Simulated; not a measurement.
# Al6, r2SCAN: a self-consistent calculation at fixed positions

Program: an electronic-structure code (development build), plane waves with its own PAW datasets. The cell is a known structure type with other elements put in, then strained and with its atoms displaced. It was generated, and needn't be a real material.

## Input

Lengths are in Å, energies in eV and positions fractional. Keys for the starting density, mixing and convergence are left out.

```yaml
crystal:
  lattice:
    - [3.709059, 0.00085, -0.053125]
    - [-1.853794, 3.154155, 0.130704]
    - [-0.09057, 0.205011, 6.227742]
  atoms:
    - { symbol: Al, position: [0.004064, 0.040171, 0.250894] }
    - { symbol: Al, position: [0.976303, 0.980058, 0.758841] }
    - { symbol: Al, position: [0.65437, 0.297594, 0.007758] }
    - { symbol: Al, position: [0.367206, 0.672151, 0.257746] }
    - { symbol: Al, position: [0.364571, 0.652776, 0.756798] }
    - { symbol: Al, position: [0.738154, 0.338441, 0.516174] }
kpoints:
  mp_grid: { grid: [6, 6, 3], shift: [0.0, 0.0, 0.5] }
magnetization:
  spin_polarized: false
scf:
  occupations: { method: fermi_dirac, width: 0.0109 }
  lower_state_search: "off"
hamiltonian:
  pseudopotentials: { kind: paw }
  xc: r2scan
basis:
  ecutwfc: 500
```

## Result

- Free energy: -3232.5024 eV per cell, -538.7504 eV per atom (its zero depends on the PAW datasets)
- Energy extrapolated to zero smearing: -3232.5020 eV per cell
- Valence electrons: 18
- k-points at the start of the run: 56
- Spin: not polarised

Electrons near each atom are the smooth valence density's integral over a sphere (radii in Å: Al 1.40). The spheres may overlap, only waves up to 11 Å⁻¹ are summed, and the values aren't ionic charges.

| Atom | Electrons |
|---|---|
| Al 1 | 3.22 |
| Al 2 | 3.25 |
| Al 3 | 2.71 |
| Al 4 | 3.20 |
| Al 5 | 3.23 |
| Al 6 | 2.67 |

Long-wave Fourier components of the smooth valence density, as its integral over the cell times exp(-iG·r), in electrons:

| h k l | d, Å | Re | Im |
|---|---|---|---|
| 0 0 1 | 6.216 | 0.10 | 0.11 |
| 1 0 0 | 3.198 | 0.03 | 0.33 |
| 1 -1 0 | 3.193 | 0.02 | 0.71 |
| 0 1 0 | 3.149 | 0.10 | -0.14 |
| 0 0 2 | 3.108 | -1.49 | -0.01 |
| 1 -1 -1 | 2.910 | 0.02 | -0.16 |
| 0 1 1 | 2.887 | -0.03 | -0.11 |
| 1 0 1 | 2.854 | -0.36 | -0.06 |
| 1 0 -1 | 2.834 | -0.10 | -0.07 |
| 1 -1 1 | 2.775 | 0.19 | -0.05 |
| 0 1 -1 | 2.738 | 0.24 | 0.00 |
| 1 -1 -2 | 2.295 | -0.08 | -0.13 |
| 0 1 2 | 2.289 | -0.01 | -0.03 |
| 1 0 2 | 2.238 | 0.06 | -0.16 |

This state isn't known to be the ground state.
